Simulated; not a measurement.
# Ce4P4Na2In2, r2SCAN: a self-consistent calculation at fixed positions

Program: an electronic-structure code (development build), plane waves with its own PAW datasets. The cell is a known structure type with other elements put in, then strained and with its atoms displaced. It was generated, and needn't be a real material.

## Input

Lengths are in Å, energies in eV and positions fractional. Keys for the starting density, mixing and convergence are left out.

```yaml
crystal:
  lattice:
    - [-0.004696, -0.043574, 6.340676]
    - [6.265705, -0.021112, -0.004711]
    - [3.111551, 6.82627, -3.221664]
  atoms:
    - { symbol: Ce, position: [0.826259, 0.415204, 0.654407] }
    - { symbol: Ce, position: [0.171277, 0.580319, 0.343575] }
    - { symbol: Ce, position: [0.675821, 0.066064, 0.348391] }
    - { symbol: Ce, position: [0.33218, 0.923717, 0.64389] }
    - { symbol: P, position: [0.591999, 0.613782, 0.193161] }
    - { symbol: P, position: [0.383642, 0.37771, 0.802966] }
    - { symbol: P, position: [0.896147, 0.80657, 0.806297] }
    - { symbol: P, position: [0.099315, 0.173064, 0.208764] }
    - { symbol: Na, position: [0.242833, 0.995821, 0.001273] }
    - { symbol: Na, position: [0.74862, 0.011788, 0.996831] }
    - { symbol: In, position: [0.752883, 0.514675, 0.009073] }
    - { symbol: In, position: [0.268043, 0.505924, 0.002679] }
kpoints:
  mp_grid: { grid: [3, 3, 3], shift: [0.5, 0.0, 0.5] }
magnetization:
  spin_polarized: false
scf:
  occupations: { method: fermi_dirac }
  lower_state_search: standard
hamiltonian:
  pseudopotentials: { kind: paw }
  xc: r2scan
basis:
  ecutwfc: 500
```

## Result

- Free energy: -43599.5857 eV per cell, -3633.2988 eV per atom (its zero depends on the PAW datasets)
- Energy extrapolated to zero smearing: -43599.0932 eV per cell
- Valence electrons: 112
- k-points at the start of the run: 14
- Spin: not polarised

Electrons near each atom are the smooth valence density's integral over a sphere (radii in Å: Ce 1.40, P 1.39, Na 1.40, In 1.40). The spheres may overlap, only waves up to 11 Å⁻¹ are summed, and the values aren't ionic charges.

| Atom | Electrons |
|---|---|
| Ce 1 | 9.31 |
| Ce 2 | 9.34 |
| Ce 3 | 9.32 |
| Ce 4 | 9.33 |
| P 5 | 4.80 |
| P 6 | 4.63 |
| P 7 | 4.67 |
| P 8 | 4.58 |
| Na 9 | 8.57 |
| Na 10 | 8.57 |
| In 11 | 11.93 |
| In 12 | 11.96 |

Long-wave Fourier components of the smooth valence density, as its integral over the cell times exp(-iG·r), in electrons:

| h k l | d, Å | Re | Im |
|---|---|---|---|
| 0 0 1 | 6.814 | 22.1 | -1.20 |
| 1 0 -1 | 5.780 | -0.33 | 0.43 |
| 1 0 0 | 5.718 | -0.71 | -0.06 |
| 0 1 0 | 5.708 | -7.66 | 1.37 |
| 0 1 1 | 5.678 | -8.17 | 1.36 |
| 1 -1 -1 | 4.460 | 2.54 | 0.09 |
| 1 1 0 | 4.453 | 0.96 | -0.03 |
| 1 1 -1 | 3.753 | -8.38 | 1.02 |
| 1 -1 -2 | 3.740 | 12.1 | -1.49 |
| 1 -1 0 | 3.723 | -9.55 | 0.63 |
| 1 0 -2 | 3.718 | -1.62 | -0.93 |
| 1 1 1 | 3.703 | 11.0 | -0.09 |
| 0 1 -1 | 3.690 | -4.23 | 0.56 |
| 1 0 1 | 3.668 | -0.60 | 0.05 |

This state isn't known to be the ground state.
